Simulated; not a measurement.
# ThAu2In, PBE with spin-orbit coupling: a self-consistent calculation at fixed positions

Program: an electronic-structure code (development build), plane waves with its own PAW datasets. The cell is a known structure type with other elements put in, at an estimated volume, with no exact symmetry. It was generated, and needn't be a real material.

## Input

Lengths are in Å, energies in eV and positions fractional. Keys for the starting density, mixing and convergence are left out.

```yaml
crystal:
  lattice:
    - [0.00617182, 3.37095733, 3.46001989]
    - [3.41152905, -0.05037272, 3.51656443]
    - [3.44362632, 3.45959913, -0.08246999]
  atoms:
    - { symbol: Th, position: [0.484633, 0.486001, 0.513411] }
    - { symbol: Au, position: [0.233773, 0.218875, 0.264536] }
    - { symbol: Au, position: [0.741159, 0.705433, 0.767986] }
    - { symbol: In, position: [0.034543, 0.004751, 0.96722] }
kpoints:
  mp_grid: { grid: [5, 5, 5], shift: [0.5, 0.0, 0.5] }
magnetization:
  noncollinear: true
  spin_orbit: true
scf:
  occupations: { method: cold, width: 0.2301 }
hamiltonian:
  pseudopotentials: { kind: paw_fr }
  xc: pbe
basis:
  ecutwfc: 420
```

## Result

- Free energy: -45282.2782 eV per cell, -11320.5696 eV per atom (its zero depends on the PAW datasets)
- Energy extrapolated to zero smearing: -45282.2731 eV per cell
- Valence electrons: 63
- k-points at the start of the run: 63
- Spin: spinor wavefunctions, with every site's spin moment under 0.01 μB

Electrons near each atom are the smooth valence density's integral over a sphere (radii in Å: Th 1.40, Au 1.40, In 1.40). The spheres may overlap, only waves up to 11 Å⁻¹ are summed, and the values aren't ionic charges.

| Atom | Electrons |
|---|---|
| Th 1 | 8.65 |
| Au 2 | 18.03 |
| Au 3 | 18.05 |
| In 4 | 11.61 |

Long-wave Fourier components of the smooth valence density, as its integral over the cell times exp(-iG·r), in electrons:

| h k l | d, Å | Re | Im |
|---|---|---|---|
| 0 0 1 | 4.077 | 3.30 | 2.43 |
| 0 1 0 | 4.027 | 2.05 | -1.09 |
| 1 1 1 | 3.952 | 3.51 | -0.92 |
| 1 0 0 | 3.941 | 3.73 | -2.52 |
| 1 1 0 | 3.527 | -11.9 | -9.43 |
| 1 0 1 | 3.438 | -12.7 | 0.58 |
| 0 1 1 | 3.424 | -12.6 | -2.05 |
| 0 1 -1 | 2.513 | 26.9 | 5.44 |
| 1 0 -1 | 2.466 | 26.6 | 1.31 |
| 1 2 1 | 2.448 | 25.3 | 8.24 |
| 1 1 2 | 2.440 | 26.9 | 3.15 |
| 2 1 1 | 2.414 | 25.7 | 4.25 |
| 1 -1 0 | 2.413 | 26.3 | -4.03 |
| 1 1 -1 | 2.147 | 2.86 | -2.85 |

This state isn't known to be the ground state.
